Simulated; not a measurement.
# Cm4As4, PBE: a self-consistent calculation at fixed positions

Program: an electronic-structure code (development build), plane waves with its own PAW datasets. The cell is strained, with displaced atoms. It was generated, and needn't be a real material.

## Input

Lengths are in Å, energies in eV and positions fractional. Keys for the starting density, mixing and convergence are left out.

```yaml
crystal:
  lattice:
    - [-2.895408, 0.006652, 2.892126]
    - [2.891302, -5.831408, 2.874716]
    - [2.911352, 5.864761, 2.921373]
  atoms:
    - { symbol: Cm, position: [0.979758, 0.267215, 0.777938] }
    - { symbol: Cm, position: [0.049687, 0.748947, 0.253754] }
    - { symbol: Cm, position: [0.515472, 0.262044, 0.252943] }
    - { symbol: Cm, position: [0.494871, 0.736221, 0.764521] }
    - { symbol: As, position: [0.012765, 0.027055, 0.02063] }
    - { symbol: As, position: [0.014455, 0.470164, 0.498063] }
    - { symbol: As, position: [0.465072, 0.024993, 0.505969] }
    - { symbol: As, position: [0.451199, 0.520525, 0.020212] }
kpoints:
  mp_grid: { grid: [5, 3, 3], shift: [0.0, 0.5, 0.5] }
magnetization:
  spin_polarized: false
scf:
  occupations: { method: fermi_dirac }
  lower_state_search: "off"
hamiltonian:
  pseudopotentials: { kind: paw }
  xc: pbe
basis:
  ecutwfc: 420
```

## Result

- Free energy: -84192.9909 eV per cell, -10524.1239 eV per atom (its zero depends on the PAW datasets)
- Energy extrapolated to zero smearing: -84191.7033 eV per cell
- Valence electrons: 132
- k-points at the start of the run: 23
- Spin: not polarised

Electrons near each atom are the smooth valence density's integral over a sphere (radii in Å: Cm 1.40, As 1.40). The spheres may overlap, only waves up to 11 Å⁻¹ are summed, and the values aren't ionic charges.

| Atom | Electrons |
|---|---|
| Cm 1 | 15.49 |
| Cm 2 | 15.55 |
| Cm 3 | 15.55 |
| Cm 4 | 15.43 |
| As 5 | 14.22 |
| As 6 | 14.25 |
| As 7 | 14.15 |
| As 8 | 14.43 |

Long-wave Fourier components of the smooth valence density, as its integral over the cell times exp(-iG·r), in electrons:

| h k l | d, Å | Re | Im |
|---|---|---|---|
| 0 0 1 | 6.741 | 3.27 | -3.50 |
| 0 1 0 | 6.689 | -4.31 | -5.22 |
| 0 1 -1 | 5.848 | -0.35 | 3.77 |
| 0 1 1 | 4.101 | -0.60 | 1.74 |
| 1 0 0 | 4.092 | 0.11 | -9.80 |
| 0 1 -2 | 3.532 | 1.46 | -3.03 |
| 0 2 -1 | 3.510 | -2.73 | -5.04 |
| 1 0 1 | 3.500 | -2.73 | -0.88 |
| 1 0 -1 | 3.497 | 4.96 | -0.21 |
| 1 -1 0 | 3.495 | -5.61 | 4.93 |
| 1 1 0 | 3.487 | 6.35 | -3.14 |
| 0 0 2 | 3.370 | 0.70 | 0.47 |
| 1 -1 1 | 3.358 | -0.13 | 8.62 |
| 1 1 -1 | 3.348 | 0.98 | 4.30 |

This state isn't known to be the ground state.
